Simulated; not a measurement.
# LiGe2Pt2, PBE: a self-consistent calculation at fixed positions

Program: an electronic-structure code (development build), plane waves with its own PAW datasets. The cell is a known structure type with other elements put in, at an estimated volume. It was generated, and needn't be a real material.

## Input

Lengths are in Å, energies in eV and positions fractional. Keys for the starting density, mixing and convergence are left out.

```yaml
crystal:
  lattice:
    - [0.0, 3.957239, 0.0]
    - [3.957239, 0.0, 0.0]
    - [1.978619, 1.978619, -4.666909]
  atoms:
    - { symbol: Li, position: [0.0, 0.0, 0.0] }
    - { symbol: Ge, position: [0.375, 0.375, 0.25] }
    - { symbol: Ge, position: [0.625, 0.625, 0.75] }
    - { symbol: Pt, position: [0.75, 0.25, 0.5] }
    - { symbol: Pt, position: [0.25, 0.75, 0.5] }
kpoints:
  mp_grid: { grid: [5, 5, 4], shift: [0.5, 0.5, 0.5] }
magnetization:
  spin_polarized: false
scf:
  occupations: { method: fermi_dirac }
  lower_state_search: "off"
hamiltonian:
  pseudopotentials: { kind: paw }
  xc: pbe
basis:
  ecutwfc: 420
```

## Result

- Free energy: -33840.4402 eV per cell, -6768.0880 eV per atom (its zero depends on the PAW datasets)
- Energy extrapolated to zero smearing: -33840.4112 eV per cell
- Valence electrons: 67
- k-points at the start of the run: 30
- Spin: not polarised

Electrons near each atom are the smooth valence density's integral over a sphere (radii in Å: Li 1.40, Ge 1.40, Pt 1.40). The spheres may overlap, only waves up to 11 Å⁻¹ are summed, and the values aren't ionic charges.

| Atom | Electrons |
|---|---|
| Li 1 | 2.66 |
| Ge 2 | 14.12 |
| Ge 3 | 14.12 |
| Pt 4 | 17.60 |
| Pt 5 | 17.60 |

Long-wave Fourier components of the smooth valence density, as its integral over the cell times exp(-iG·r), in electrons:

| h k l | d, Å | Re | Im |
|---|---|---|---|
| 0 0 1 | 4.667 | -26.5 | 0.00 |
| 0 1 0 | 3.643 | -13.1 | 0.00 |
| 0 1 1 | 3.643 | -13.1 | 0.00 |
| 1 0 0 | 3.643 | -13.1 | 0.00 |
| 1 0 1 | 3.643 | -13.1 | 0.00 |
| 0 1 2 | 2.446 | 13.6 | 0.00 |
| 0 1 -1 | 2.446 | 13.6 | 0.00 |
| 1 0 2 | 2.446 | 13.6 | 0.00 |
| 1 0 -1 | 2.446 | 13.6 | 0.00 |
| 1 1 0 | 2.400 | 18.5 | 0.00 |
| 1 1 2 | 2.400 | 18.5 | 0.00 |
| 1 -1 1 | 2.400 | 18.5 | 0.00 |
| 1 -1 -1 | 2.400 | 18.5 | 0.00 |
| 0 0 2 | 2.333 | 1.33 | 0.00 |

This state isn't known to be the ground state.
